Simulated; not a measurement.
# CoS4Mo2, LDA: a self-consistent calculation at fixed positions

Program: an electronic-structure code (development build), plane waves with its own PAW datasets. The cell is a slab in vacuum. It was generated, and needn't be a real material.

## Input

Lengths are in Å, energies in eV and positions fractional. Keys for the starting density, mixing and convergence are left out.

```yaml
crystal:
  lattice:
    - [6.382188, 0.0, 0.0]
    - [-2.433438, 5.572013, 0.0]
    - [0.0, 0.0, 19.22972065]
  atoms:
    - { symbol: Co, position: [0.958598, 0.958574, 0.49390225], spin: 3.0 }
    - { symbol: S, position: [0.600571, 0.956008, 0.5579759] }
    - { symbol: S, position: [0.249173, 0.991444, 0.4420241] }
    - { symbol: S, position: [0.108649, 0.375866, 0.51053985] }
    - { symbol: S, position: [0.68056, 0.520759, 0.48530189] }
    - { symbol: Mo, position: [0.40842, 0.229058, 0.54629576], spin: 2.0 }
    - { symbol: Mo, position: [0.445302, 0.676898, 0.47065447], spin: 2.0 }
kpoints:
  mp_grid: { grid: [3, 3, 1], shift: [0.5, 0.5, 0.0] }
magnetization:
  spin_polarized: true
scf:
  occupations: { method: fermi_dirac }
hamiltonian:
  pseudopotentials: { kind: paw }
  xc: lda
efield:
  axis: 3
  dipole_correction: true
basis:
  ecutwfc: 420
```

## Result

- Free energy: -18223.3755 eV per cell, -2603.3394 eV per atom (its zero depends on the PAW datasets)
- Energy extrapolated to zero smearing: -18223.2268 eV per cell
- Valence electrons: 69
- k-points at the start of the run: 5
- Spin: collinear
- Total spin moment of the cell: about -0.5 μB

Electrons near each atom are the smooth valence density's integral over a sphere (radii in Å: Co 1.39, S 1.32, Mo 1.40). The spheres may overlap, only waves up to 11 Å⁻¹ are summed, and the values aren't ionic charges. The spin moments are the program's own, from other spheres that don't overlap.

| Atom | Electrons | Spin moment, μB |
|---|---|---|
| Co 1 | 16.70 | 0.95 |
| S 2 | 5.36 | 0.01 |
| S 3 | 5.44 | 0.03 |
| S 4 | 5.35 | 0.00 |
| S 5 | 5.72 | 0.01 |
| Mo 6 | 12.65 | -0.68 |
| Mo 7 | 12.92 | -0.19 |

Long-wave Fourier components of the smooth valence density, as the integral over the cell of the density times exp(-iG·r), in electrons:

| h k l | d, Å | Re | Im |
|---|---|---|---|
| 0 0 1 | 19.230 | -66.2 | 0.61 |
| 0 0 2 | 9.615 | 58.7 | -0.92 |
| 0 0 3 | 6.410 | -48.0 | 0.74 |
| 1 0 0 | 5.849 | -7.77 | -6.91 |
| 1 0 1 | 5.596 | 5.89 | 4.08 |
| 1 0 -1 | 5.596 | 7.62 | 8.64 |
| 0 1 0 | 5.572 | 12.5 | 1.70 |
| 0 1 1 | 5.352 | -6.89 | -1.01 |
| 0 1 -1 | 5.352 | -16.9 | -2.79 |
| 1 -1 0 | 5.207 | 20.1 | 0.76 |
| 1 -1 1 | 5.026 | -18.7 | -1.70 |
| 1 -1 -1 | 5.026 | -21.1 | -0.36 |
| 1 0 2 | 4.997 | -2.60 | -0.78 |
| 1 0 -2 | 4.997 | -5.33 | -8.88 |

This state isn't known to be the ground state.
